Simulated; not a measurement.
# Al4Cu2Mg2, HSE06: a self-consistent calculation at fixed positions

Program: an electronic-structure code (development build), plane waves with its own PAW datasets. The cell is strained, with displaced atoms. It was generated, and needn't be a real material.

## Input

Lengths are in Å, energies in eV and positions fractional. Keys for the starting density, mixing and convergence are left out.

```yaml
crystal:
  lattice:
    - [3.918606, -0.019785, 0.083646]
    - [1.982149, -4.500851, 0.066019]
    - [-0.148532, 0.03721, -6.823486]
  atoms:
    - { symbol: Al, position: [0.370926, 0.346712, 0.924528] }
    - { symbol: Al, position: [0.575001, 0.747004, 0.439537] }
    - { symbol: Al, position: [0.58678, 0.698693, 0.00943] }
    - { symbol: Al, position: [0.326495, 0.290865, 0.556074] }
    - { symbol: Cu, position: [0.884994, 0.393785, 0.768266] }
    - { symbol: Cu, position: [0.183292, 0.582484, 0.186639] }
    - { symbol: Mg, position: [0.0624, 0.771918, 0.72972] }
    - { symbol: Mg, position: [0.932679, 0.127234, 0.265758] }
kpoints:
  mp_grid: { grid: [3, 3, 2], shift: [0, 0, 0] }
magnetization:
  spin_polarized: false
scf:
  occupations: { method: fermi_dirac }
hamiltonian:
  pseudopotentials: { kind: paw }
  xc: hse06
basis:
  ecutwfc: 420
```

## Result

The hybrid ran on the mesh above. Its free energy and density were then corrected to a 5×4×3 mesh, by adding the change that a PBE run showed between the two meshes.

- Free energy: -19244.8026 eV per cell, -2405.6003 eV per atom (its zero depends on the PAW datasets)
- Valence electrons: 70
- k-points at the start of the run: 10
- Spin: not polarised

Electrons near each atom are the smooth valence density's integral over a sphere (radii in Å: Al 1.40, Cu 1.40, Mg 1.40). The spheres may overlap, only waves up to 11 Å⁻¹ are summed, and the values aren't ionic charges.

| Atom | Electrons |
|---|---|
| Al 1 | 3.13 |
| Al 2 | 2.18 |
| Al 3 | 2.60 |
| Al 4 | 2.43 |
| Cu 5 | 19.35 |
| Cu 6 | 19.05 |
| Mg 7 | 9.42 |
| Mg 8 | 9.04 |

Long-wave Fourier components of the smooth valence density, as the integral over the cell of the density times exp(-iG·r), in electrons:

| h k l | d, Å | Re | Im |
|---|---|---|---|
| 0 0 1 | 6.819 | 7.03 | 2.11 |
| 0 1 0 | 4.491 | -22.6 | 0.43 |
| 0 1 -1 | 3.769 | -13.3 | 6.17 |
| 0 1 1 | 3.732 | -3.09 | -2.71 |
| 1 1 0 | 3.602 | 8.15 | 3.83 |
| 1 0 0 | 3.577 | 29.4 | -4.46 |
| 0 0 2 | 3.409 | -37.9 | -7.30 |
| 1 1 -1 | 3.244 | -19.2 | 11.1 |
| 1 0 -1 | 3.214 | 18.2 | -9.57 |
| 1 1 1 | 3.129 | 18.3 | -3.65 |
| 1 0 1 | 3.123 | -14.1 | 1.62 |
| 0 1 -2 | 2.729 | 3.94 | -4.78 |
| 0 1 2 | 2.702 | 22.7 | 8.70 |
| 1 1 -2 | 2.532 | -22.3 | 1.42 |

This state isn't known to be the ground state.
